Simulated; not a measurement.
# SiOsTmCo2, r2SCAN: a self-consistent calculation at fixed positions

Program: an electronic-structure code (development build), plane waves with its own PAW datasets. The cell is a crystal's, with a point defect. It was generated, and needn't be a real material.

## Input

Lengths are in Å, energies in eV and positions fractional. Keys for the starting density, mixing and convergence are left out.

```yaml
crystal:
  lattice:
    - [0.003248, 3.777304, 0.009536]
    - [3.757337, 0.003248, -0.009432]
    - [1.892094, 1.878344, -4.722152]
  atoms:
    - { symbol: Si, position: [0.356864, 0.375832, 0.25407] }
    - { symbol: Os, position: [0.635521, 0.629502, 0.747666] }
    - { symbol: Tm, position: [0.016226, 0.004917, 0.003743] }
    - { symbol: Co, position: [0.739261, 0.270747, 0.508529] }
    - { symbol: Co, position: [0.259623, 0.771349, 0.500548] }
kpoints:
  mp_grid: { grid: [5, 5, 4], shift: [0.5, 0.0, 0.5] }
magnetization:
  spin_polarized: false
scf:
  occupations: { method: fermi_dirac }
  lower_state_search: standard
hamiltonian:
  pseudopotentials: { kind: paw }
  xc: r2scan
basis:
  ecutwfc: 500
```

## Result

- Free energy: -35221.4130 eV per cell, -7044.2826 eV per atom (its zero depends on the PAW datasets)
- Energy extrapolated to zero smearing: -35221.2169 eV per cell
- Valence electrons: 77
- k-points at the start of the run: 50
- Spin: not polarised

Electrons near each atom are the smooth valence density's integral over a sphere (radii in Å: Si 1.40, Os 1.40, Tm 1.40, Co 1.39). The spheres may overlap, only waves up to 11 Å⁻¹ are summed, and the values aren't ionic charges.

| Atom | Electrons |
|---|---|
| Si 1 | 4.23 |
| Os 2 | 15.59 |
| Tm 3 | 21.18 |
| Co 4 | 17.93 |
| Co 5 | 17.87 |

Long-wave Fourier components of the smooth valence density, as its integral over the cell times exp(-iG·r), in electrons:

| h k l | d, Å | Re | Im |
|---|---|---|---|
| 0 0 1 | 4.722 | -10.8 | 10.5 |
| 1 0 0 | 3.513 | 7.38 | 4.86 |
| 1 0 1 | 3.501 | 9.02 | -8.17 |
| 0 1 1 | 3.497 | 9.09 | -7.17 |
| 0 1 0 | 3.485 | 8.83 | 5.93 |
| 1 1 1 | 2.666 | -0.27 | 0.90 |
| 1 -1 0 | 2.662 | -0.18 | -4.48 |
| 1 0 -1 | 2.424 | 21.3 | 3.25 |
| 0 1 2 | 2.419 | 17.8 | -5.49 |
| 1 0 2 | 2.412 | 18.2 | -6.76 |
| 0 1 -1 | 2.407 | 18.4 | 4.34 |
| 0 0 2 | 2.361 | 28.0 | -2.02 |
| 1 -1 -1 | 2.326 | 34.1 | -3.31 |
| 1 1 0 | 2.322 | 33.8 | -10.7 |

This state isn't known to be the ground state.
